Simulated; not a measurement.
# Pb2Eu2Zn2F2, PBE +U: a self-consistent calculation at fixed positions

Program: an electronic-structure code (development build), plane waves with its own PAW datasets. The cell is a known structure type with other elements put in, then strained and with its atoms displaced. It was generated, and needn't be a real material.

## Input

Lengths are in Å, energies in eV and positions fractional. Keys for the starting density, mixing and convergence are left out.

```yaml
crystal:
  lattice:
    - [4.540851, -0.135242, -0.015784]
    - [-0.135242, 4.448336, -0.151013]
    - [-0.034538, -0.330446, 9.858522]
  atoms:
    - { symbol: Pb, position: [0.007801, 0.528643, 0.334936], spin: 0.0 }
    - { symbol: Pb, position: [0.500785, 0.901307, 0.649596], spin: 0.0 }
    - { symbol: Eu, position: [0.535928, 0.033391, 0.132476], spin: 7.0 }
    - { symbol: Eu, position: [0.012684, 0.488504, 0.839241], spin: -7.0 }
    - { symbol: Zn, position: [0.949033, 0.007196, 0.511036], spin: 0.0 }
    - { symbol: Zn, position: [0.482997, 0.49226, 0.472145], spin: 0.0 }
    - { symbol: F, position: [0.391132, 0.483403, 0.01865], spin: 0.0 }
    - { symbol: F, position: [0.941569, 0.005455, 0.998999], spin: 0.0 }
kpoints:
  mp_grid: { grid: [4, 4, 2], shift: [0.0, 0.0, 0.5] }
magnetization:
  spin_polarized: true
scf:
  occupations: { method: fermi_dirac }
hamiltonian:
  pseudopotentials: { kind: paw }
  xc: pbe
  hubbard:
    projectors: all-electron-ortho-atomic
    sites: [{ species: Eu, l: f, u_eff: 2.32 }]
basis:
  ecutwfc: 420
```

## Result

- Free energy: -49605.1488 eV per cell, -6200.6436 eV per atom (its zero depends on the PAW datasets)
- Energy extrapolated to zero smearing: -49605.1037 eV per cell
- Valence electrons: 100
- k-points at the start of the run: 16
- Spin: collinear
- Total spin moment of the cell: about -0.1 μB

Electrons near each atom are the smooth valence density's integral over a sphere (radii in Å: Pb 1.40, Eu 1.40, Zn 1.40, F 0.96). The spheres may overlap, only waves up to 11 Å⁻¹ are summed, and the values aren't ionic charges. The spin moments are the program's own, from other spheres that don't overlap.

| Atom | Electrons | Spin moment, μB |
|---|---|---|
| Pb 1 | 12.18 | 0.00 |
| Pb 2 | 12.23 | 0.00 |
| Eu 3 | 14.79 | 6.61 |
| Eu 4 | 14.75 | -6.73 |
| Zn 5 | 11.25 | 0.00 |
| Zn 6 | 11.36 | 0.00 |
| F 7 | 6.68 | 0.00 |
| F 8 | 6.69 | 0.00 |

Long-wave Fourier components of the smooth valence density, as its integral over the cell times exp(-iG·r), in electrons:

| h k l | d, Å | Re | Im |
|---|---|---|---|
| 0 0 1 | 9.841 | -4.49 | -0.97 |
| 0 0 2 | 4.921 | 17.0 | -1.43 |
| 1 0 0 | 4.535 | 0.80 | 1.72 |
| 0 1 0 | 4.435 | -1.93 | 2.41 |
| 0 1 -1 | 4.150 | 6.11 | -5.24 |
| 1 0 -1 | 4.134 | -0.94 | -7.76 |
| 1 0 1 | 4.103 | 2.13 | 3.36 |
| 0 1 1 | 3.944 | -2.60 | -7.35 |
| 0 1 -2 | 3.411 | 4.50 | 33.7 |
| 1 0 -2 | 3.351 | -7.41 | -31.4 |
| 1 0 2 | 3.318 | -0.62 | 32.5 |
| 0 0 3 | 3.280 | -7.98 | -7.33 |
| 1 -1 0 | 3.271 | -8.38 | 14.6 |
| 0 1 2 | 3.189 | 7.58 | -38.2 |

This state isn't known to be the ground state.
